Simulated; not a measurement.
# Sm6MoSb2, PBE +U: a self-consistent calculation at fixed positions

Program: an electronic-structure code (development build), plane waves with its own PAW datasets. The cell is a known structure type with other elements put in, at an estimated volume. It was generated, and needn't be a real material.

## Input

Lengths are in Å, energies in eV and positions fractional. Keys for the starting density, mixing and convergence are left out.

```yaml
crystal:
  lattice:
    - [4.12981495, 7.15304745, 0.0]
    - [-4.12981495, 7.15304745, 0.0]
    - [0.0, 0.0, 4.43740382]
  atoms:
    - { symbol: Sm, position: [0.2407, 0.7593, 0.0], spin: 5.0 }
    - { symbol: Sm, position: [0.7593, 0.0, 0.0], spin: 5.0 }
    - { symbol: Sm, position: [0.0, 0.2407, 0.0], spin: 5.0 }
    - { symbol: Mo, position: [0.0, 0.0, 0.5], spin: 2.0 }
    - { symbol: Sm, position: [0.6041, 0.3959, 0.5], spin: 5.0 }
    - { symbol: Sm, position: [0.3959, 0.0, 0.5], spin: 5.0 }
    - { symbol: Sm, position: [0.0, 0.6041, 0.5], spin: 5.0 }
    - { symbol: Sb, position: [0.3333, 0.3334, 0.0] }
    - { symbol: Sb, position: [0.6667, 0.6666, 0.0] }
kpoints:
  mp_grid: { grid: [3, 3, 4], shift: [0.0, 0.0, 0.0] }
magnetization:
  spin_polarized: true
scf:
  occupations: { method: fermi_dirac }
hamiltonian:
  pseudopotentials: { kind: paw }
  xc: pbe
  hubbard:
    projectors: all-electron-ortho-atomic
    sites: [{ species: Sm, l: f, u_eff: 4.87 }]
basis:
  ecutwfc: 420
```

## Result

- Free energy: -67391.4197 eV per cell, -7487.9355 eV per atom (its zero depends on the PAW datasets)
- Energy extrapolated to zero smearing: -67391.3087 eV per cell
- Valence electrons: 140
- k-points at the start of the run: 12
- Spin: collinear
- Total spin moment of the cell: about 36.0 μB

Electrons near each atom are the smooth valence density's integral over a sphere (radii in Å: Sm 1.40, Mo 1.40, Sb 1.40). The spheres may overlap, only waves up to 11 Å⁻¹ are summed, and the values aren't ionic charges. The spin moments are the program's own, from other spheres that don't overlap.

| Atom | Electrons | Spin moment, μB |
|---|---|---|
| Sm 1 | 13.97 | 5.83 |
| Sm 2 | 13.97 | 5.83 |
| Sm 3 | 13.97 | 5.83 |
| Mo 4 | 12.75 | -1.17 |
| Sm 5 | 13.85 | 5.96 |
| Sm 6 | 13.85 | 5.96 |
| Sm 7 | 13.85 | 5.96 |
| Sb 8 | 13.28 | -0.10 |
| Sb 9 | 13.28 | -0.10 |

Long-wave Fourier components of the smooth valence density, as its integral over the cell times exp(-iG·r), in electrons:

| h k l | d, Å | Re | Im |
|---|---|---|---|
| 0 1 0 | 7.153 | 6.55 | 0.00 |
| 1 0 0 | 7.153 | 6.56 | 0.00 |
| 1 1 0 | 7.153 | 6.56 | 0.00 |
| 0 0 1 | 4.437 | 12.7 | 0.00 |
| 1 2 0 | 4.130 | 7.79 | -3.42 |
| 1 -1 0 | 4.130 | 7.79 | -3.42 |
| 2 1 0 | 4.130 | 7.80 | 3.43 |
| 0 1 1 | 3.771 | -2.05 | 0.00 |
| 0 1 -1 | 3.771 | -2.05 | 0.00 |
| 1 0 1 | 3.771 | -2.04 | 0.00 |
| 1 0 -1 | 3.771 | -2.04 | 0.00 |
| 1 1 1 | 3.771 | -2.04 | 0.00 |
| 1 1 -1 | 3.771 | -2.04 | 0.00 |
| 0 2 0 | 3.576 | 4.42 | 0.00 |

A later search on this cell and these settings reached a lower state, so the state above isn't the ground state. An open f shell has many self-consistent states, and a run often ends in a higher one.
